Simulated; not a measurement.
# TeS, PBE: a self-consistent calculation at fixed positions

Program: an electronic-structure code (development build), plane waves with its own PAW datasets. The cell is a known structure type with other elements put in, then strained and with its atoms displaced. It was generated, and needn't be a real material.

## Input

Lengths are in Å, energies in eV and positions fractional. Keys for the starting density, mixing and convergence are left out.

```yaml
crystal:
  lattice:
    - [0.009754, 3.275844, 3.311424]
    - [3.370594, -0.016168, 3.337346]
    - [3.30431, 3.235483, 0.050116]
  atoms:
    - { symbol: Te, position: [0.011361, 0.973686, 0.029447] }
    - { symbol: S, position: [0.485256, 0.452079, 0.47329] }
kpoints:
  mp_grid: { grid: [5, 5, 5], shift: [0.0, 0.5, 0.0] }
magnetization:
  spin_polarized: false
scf:
  occupations: { method: fermi_dirac }
  lower_state_search: "off"
hamiltonian:
  pseudopotentials: { kind: paw }
  xc: pbe
basis:
  ecutwfc: 420
```

## Result

- Free energy: -7880.4878 eV per cell, -3940.2439 eV per atom (its zero depends on the PAW datasets)
- Energy extrapolated to zero smearing: -7880.4463 eV per cell
- Valence electrons: 22
- k-points at the start of the run: 63
- Spin: not polarised

Electrons near each atom are the smooth valence density's integral over a sphere (radii in Å: Te 1.40, S 1.32). The spheres may overlap, only waves up to 11 Å⁻¹ are summed, and the values aren't ionic charges.

| Atom | Electrons |
|---|---|
| Te 1 | 13.71 |
| S 2 | 4.85 |

Long-wave Fourier components of the smooth valence density, as its integral over the cell times exp(-iG·r), in electrons:

| h k l | d, Å | Re | Im |
|---|---|---|---|
| 0 1 0 | 3.849 | 7.58 | 0.78 |
| 1 1 1 | 3.825 | 8.03 | -2.88 |
| 1 0 0 | 3.810 | 7.53 | -1.12 |
| 0 0 1 | 3.748 | 7.35 | -2.59 |
| 0 1 1 | 3.332 | 12.7 | 1.15 |
| 1 1 0 | 3.299 | 12.6 | 2.06 |
| 1 0 1 | 3.263 | 12.4 | -1.77 |
| 1 2 1 | 2.372 | 8.26 | 1.63 |
| 1 -1 0 | 2.352 | 8.55 | -2.02 |
| 2 1 1 | 2.329 | 8.19 | -0.34 |
| 1 0 -1 | 2.317 | 8.48 | 0.71 |
| 1 1 2 | 2.311 | 7.85 | -1.07 |
| 0 1 -1 | 2.311 | 8.08 | 2.64 |
| 0 2 1 | 2.024 | 5.48 | 0.35 |

This state isn't known to be the ground state.
